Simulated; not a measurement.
# HgOCu2S4, PBE: a self-consistent calculation at fixed positions

Program: an electronic-structure code (development build), plane waves with its own PAW datasets. The cell is a known structure type with other elements put in, then strained and with its atoms displaced. It was generated, and needn't be a real material.

## Input

Lengths are in Å, energies in eV and positions fractional. Keys for the starting density, mixing and convergence are left out.

```yaml
crystal:
  lattice:
    - [-0.001507, 5.420703, -0.005501]
    - [5.405215, -0.001507, 0.024886]
    - [2.677636, 2.714951, -5.167886]
  atoms:
    - { symbol: Hg, position: [0.051691, 0.014976, 0.019323] }
    - { symbol: O, position: [0.500031, 0.490721, 0.996827] }
    - { symbol: Cu, position: [0.267524, 0.831594, 0.447429], spin: 1, spin_axis: [0.14284, 0.74089, -0.65626] }
    - { symbol: Cu, position: [0.699616, 0.219395, 0.526742], spin: 1, spin_axis: [-0.27131, 0.90337, -0.33215] }
    - { symbol: S, position: [0.635716, 0.669434, 0.257708] }
    - { symbol: S, position: [0.39205, 0.914338, 0.716809] }
    - { symbol: S, position: [0.134055, 0.160477, 0.270251] }
    - { symbol: S, position: [0.902476, 0.390684, 0.726225] }
kpoints:
  mp_grid: { grid: [4, 4, 4], shift: [0.0, 0.0, 0.5] }
magnetization:
  noncollinear: true
  spin_orbit: false
scf:
  occupations: { method: cold, width: 0.0451 }
hamiltonian:
  pseudopotentials: { kind: paw }
  xc: pbe
basis:
  ecutwfc: 420
```

## Result

- Free energy: -31233.6110 eV per cell, -3904.2014 eV per atom (its zero depends on the PAW datasets)
- Energy extrapolated to zero smearing: -31233.6111 eV per cell
- Valence electrons: 88
- k-points at the start of the run: 32
- Spin: spinor wavefunctions, with every site's spin moment under 0.01 μB

Electrons near each atom are the smooth valence density's integral over a sphere (radii in Å: Hg 1.40, O 0.95, Cu 1.40, S 1.32). The spheres may overlap, only waves up to 11 Å⁻¹ are summed, and the values aren't ionic charges.

| Atom | Electrons |
|---|---|
| Hg 1 | 18.95 |
| O 2 | 5.25 |
| Cu 3 | 19.01 |
| Cu 4 | 19.05 |
| S 5 | 5.27 |
| S 6 | 5.74 |
| S 7 | 5.61 |
| S 8 | 5.13 |

Long-wave Fourier components of the smooth valence density, as its integral over the cell times exp(-iG·r), in electrons:

| h k l | d, Å | Re | Im |
|---|---|---|---|
| 0 0 1 | 5.177 | -13.5 | -4.68 |
| 0 1 0 | 4.810 | 23.0 | -4.03 |
| 1 0 1 | 4.806 | 8.44 | -6.67 |
| 1 0 0 | 4.798 | 3.16 | -6.05 |
| 0 1 1 | 4.773 | 7.40 | -3.24 |
| 1 -1 0 | 3.829 | -11.3 | -10.8 |
| 1 1 1 | 3.826 | -12.2 | -6.12 |
| 1 -1 1 | 3.090 | 43.6 | -5.88 |
| 1 1 0 | 3.085 | 37.5 | -16.5 |
| 1 1 2 | 3.070 | 45.7 | 5.69 |
| 1 -1 -1 | 3.067 | 44.9 | 13.9 |
| 0 1 -1 | 2.921 | -8.58 | 4.10 |
| 1 0 2 | 2.914 | 13.8 | -4.13 |
| 1 0 -1 | 2.909 | 20.3 | -1.90 |

This state isn't known to be the ground state.
